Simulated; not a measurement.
# N2Cu2I2, PBE: a self-consistent calculation at fixed positions

Program: an electronic-structure code (development build), plane waves with its own PAW datasets. The cell is a known structure type with other elements put in, at an estimated volume. It was generated, and needn't be a real material.

## Input

Lengths are in Å, energies in eV and positions fractional. Keys for the starting density, mixing and convergence are left out.

```yaml
crystal:
  lattice:
    - [3.906763, 0.0, 0.0]
    - [0.0, 3.484464, 0.0]
    - [0.0, 0.0, 8.877204]
  atoms:
    - { symbol: "N", position: [0.0, 0.0, 0.97] }
    - { symbol: "N", position: [0.5, 0.5, 0.03] }
    - { symbol: Cu, position: [0.0, 0.5, 0.08], spin: 1, spin_axis: [-0.45804, -0.6266, -0.63054] }
    - { symbol: Cu, position: [0.5, 0.0, 0.92], spin: 1, spin_axis: [0.54935, 0.79537, -0.25612] }
    - { symbol: I, position: [0.0, 0.0, 0.315] }
    - { symbol: I, position: [0.5, 0.5, 0.685] }
kpoints:
  mp_grid: { grid: [5, 5, 2], shift: [0.5, 0.5, 0.0] }
magnetization:
  noncollinear: true
  spin_orbit: false
scf:
  occupations: { method: fermi_dirac }
hamiltonian:
  pseudopotentials: { kind: paw }
  xc: pbe
basis:
  ecutwfc: 420
```

## Result

- Free energy: -29038.9249 eV per cell, -4839.8208 eV per atom (its zero depends on the PAW datasets)
- Energy extrapolated to zero smearing: -29038.8409 eV per cell
- Valence electrons: 82
- k-points at the start of the run: 18
- Spin: spinor wavefunctions
- Total spin moment of the cell: about (0.1, 0.1, -0.7) μB

Electrons near each atom are the smooth valence density's integral over a sphere (radii in Å: N 1.02, Cu 1.40, I 1.40). The spheres may overlap, only waves up to 11 Å⁻¹ are summed, and the values aren't ionic charges. The spin moments are the program's own, under a smooth weight round each atom that overlaps its neighbours', so an atom can show some of a neighbour's spin and they needn't add up to the total.

| Atom | Electrons | Spin moment (x, y, z), μB |
|---|---|---|
| N 1 | 4.64 | 0.02, 0.03, -0.17 |
| N 2 | 4.64 | 0.02, 0.03, -0.17 |
| Cu 3 | 19.04 | 0.01, 0.01, -0.08 |
| Cu 4 | 19.04 | 0.01, 0.01, -0.08 |
| I 5 | 15.03 | 0.01, 0.01, -0.05 |
| I 6 | 15.03 | 0.01, 0.01, -0.05 |

Long-wave Fourier components of the smooth valence density, as its integral over the cell times exp(-iG·r), in electrons:

| h k l | d, Å | Re | Im |
|---|---|---|---|
| 0 0 1 | 8.877 | 28.8 | 0.00 |
| 0 0 2 | 4.439 | 7.48 | 0.00 |
| 1 0 1 | 3.576 | 0.00 | -34.5 |
| 1 0 -1 | 3.576 | 0.00 | 34.5 |
| 0 1 1 | 3.244 | 0.00 | -4.09 |
| 0 1 -1 | 3.244 | 0.00 | 4.09 |
| 0 0 3 | 2.959 | 26.1 | 0.00 |
| 1 0 2 | 2.933 | 0.00 | -7.42 |
| 1 0 -2 | 2.933 | 0.00 | 7.42 |
| 0 1 2 | 2.741 | 0.00 | 39.2 |
| 0 1 -2 | 2.741 | 0.00 | -39.2 |
| 1 1 0 | 2.600 | -3.49 | 0.00 |
| 1 -1 0 | 2.600 | -3.49 | 0.00 |
| 1 1 1 | 2.496 | -24.3 | 0.00 |

This state isn't known to be the ground state.
